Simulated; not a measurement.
# SmH2, a composed functional +U: a self-consistent calculation at fixed positions

Program: an electronic-structure code (development build), plane waves with its own PAW datasets. The cell is a known structure type with other elements put in, then strained and with its atoms displaced. It was generated, and needn't be a real material.

## Input

Lengths are in Å, energies in eV and positions fractional. Keys for the starting density, mixing and convergence are left out.

```yaml
crystal:
  lattice:
    - [0.112039, 2.843421, 2.766315]
    - [2.896552, 0.036971, 2.841383]
    - [2.882993, 2.90493, 0.05053]
  atoms:
    - { symbol: Sm, position: [0.952957, 0.079995, 0.004917] }
    - { symbol: H, position: [0.368521, 0.277155, 0.203521] }
    - { symbol: H, position: [0.7957, 0.821847, 0.672188] }
kpoints:
  mp_grid: { grid: [6, 6, 6], shift: [0.0, 0.0, 0.0] }
magnetization:
  spin_polarized: false
scf:
  occupations: { method: fermi_dirac }
hamiltonian:
  pseudopotentials: { kind: paw }
  xc: { exchange: r2scan, correlation: pbe }
  hubbard:
    projectors: all-electron-ortho-atomic
    sites: [{ species: Sm, l: f, u_eff: 2.02 }]
basis:
  ecutwfc: 500
```

## Result

- Free energy: -8285.1948 eV per cell, -2761.7316 eV per atom (its zero depends on the PAW datasets)
- Energy extrapolated to zero smearing: -8285.1362 eV per cell
- Valence electrons: 18
- k-points at the start of the run: 112
- Spin: not polarised

Electrons near each atom are the smooth valence density's integral over a sphere (radii in Å: Sm 1.40, H 0.66). The spheres may overlap, only waves up to 11 Å⁻¹ are summed, and the values aren't ionic charges.

| Atom | Electrons |
|---|---|
| Sm 1 | 13.78 |
| H 2 | 0.73 |
| H 3 | 0.67 |

Eigenvalues of the Hubbard occupation matrices (for one spin):

- Sm 1 4f: 0.00 0.00 0.00 0.01 0.94 0.94 0.94

Long-wave Fourier components of the smooth valence density, as the integral over the cell of the density times exp(-iG·r), in electrons:

| h k l | d, Å | Re | Im |
|---|---|---|---|
| 1 1 1 | 3.335 | 9.67 | -2.41 |
| 0 1 0 | 3.279 | 8.56 | -4.65 |
| 0 0 1 | 3.255 | 9.27 | -0.34 |
| 1 0 0 | 3.163 | 8.46 | 2.79 |
| 1 0 1 | 2.854 | 6.55 | 2.37 |
| 0 1 1 | 2.830 | 5.55 | -4.34 |
| 1 1 0 | 2.776 | 6.89 | -0.52 |
| 1 1 2 | 2.046 | 6.26 | -1.49 |
| 1 2 1 | 2.028 | 4.73 | -4.32 |
| 0 1 -1 | 2.000 | 5.41 | -3.01 |
| 2 1 1 | 1.980 | 5.64 | -0.46 |
| 1 -1 0 | 1.976 | 4.48 | 3.46 |
| 1 0 -1 | 1.939 | 5.26 | 0.82 |
| 1 2 2 | 1.742 | 2.73 | -2.72 |

This state isn't known to be the ground state. Spin polarisation was switched off, and a magnetic state may lie much lower.
